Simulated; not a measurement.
# Si2P2Ta2, a composed functional: a self-consistent calculation at fixed positions

Program: an electronic-structure code (development build), plane waves with its own PAW datasets. The cell is disordered. It was generated, and needn't be a real material.

## Input

Lengths are in Å, energies in eV and positions fractional. Keys for the starting density, mixing and convergence are left out.

```yaml
crystal:
  lattice:
    - [4.53404, 0.380775, -0.156968]
    - [-0.429289, 5.683798, 0.267926]
    - [-0.319659, -0.474612, 3.685639]
  atoms:
    - { symbol: Si, position: [0.597763, 0.944526, 0.653506] }
    - { symbol: Si, position: [0.927794, 0.255374, 0.830444] }
    - { symbol: P, position: [0.799536, 0.674151, 0.005251] }
    - { symbol: P, position: [0.007209, 0.960765, 0.395489] }
    - { symbol: Ta, position: [0.467408, 0.234314, 0.171199] }
    - { symbol: Ta, position: [0.25591, 0.595435, 0.672585] }
kpoints:
  mp_grid: { grid: [4, 3, 5], shift: [0.0, 0.5, 0.0] }
magnetization:
  spin_polarized: false
scf:
  occupations: { method: fermi_dirac }
  lower_state_search: "off"
hamiltonian:
  pseudopotentials: { kind: paw }
  xc: { exchange: rpw86, correlation: vwn5 }
basis:
  ecutwfc: 420
```

## Result

- Free energy: -23068.3845 eV per cell, -3844.7307 eV per atom (its zero depends on the PAW datasets)
- Energy extrapolated to zero smearing: -23068.3245 eV per cell
- Valence electrons: 44
- k-points at the start of the run: 31
- Spin: not polarised

Electrons near each atom are the smooth valence density's integral over a sphere (radii in Å: Si 1.40, P 1.39, Ta 1.40). The spheres may overlap, only waves up to 11 Å⁻¹ are summed, and the values aren't ionic charges.

| Atom | Electrons |
|---|---|
| Si 1 | 4.22 |
| Si 2 | 3.88 |
| P 3 | 5.03 |
| P 4 | 5.12 |
| Ta 5 | 11.33 |
| Ta 6 | 11.31 |

Long-wave Fourier components of the smooth valence density, as its integral over the cell times exp(-iG·r), in electrons:

| h k l | d, Å | Re | Im |
|---|---|---|---|
| 0 1 0 | 5.691 | -3.14 | -2.17 |
| 1 0 0 | 4.514 | -5.18 | -6.07 |
| 0 0 1 | 3.688 | 0.50 | 1.50 |
| 1 -1 0 | 3.542 | -1.02 | -0.75 |
| 1 1 0 | 3.532 | 1.30 | 12.8 |
| 0 1 -1 | 3.204 | 8.29 | 1.23 |
| 1 0 -1 | 3.057 | -6.57 | -0.30 |
| 0 1 1 | 2.996 | -8.16 | -9.99 |
| 0 2 0 | 2.845 | -3.57 | -6.75 |
| 1 1 -1 | 2.762 | -5.96 | -3.88 |
| 1 0 1 | 2.690 | 0.86 | 7.44 |
| 1 -1 -1 | 2.629 | 11.9 | -0.80 |
| 1 -1 1 | 2.486 | -7.78 | -9.12 |
| 1 -2 0 | 2.410 | 8.48 | -2.52 |

This state isn't known to be the ground state.
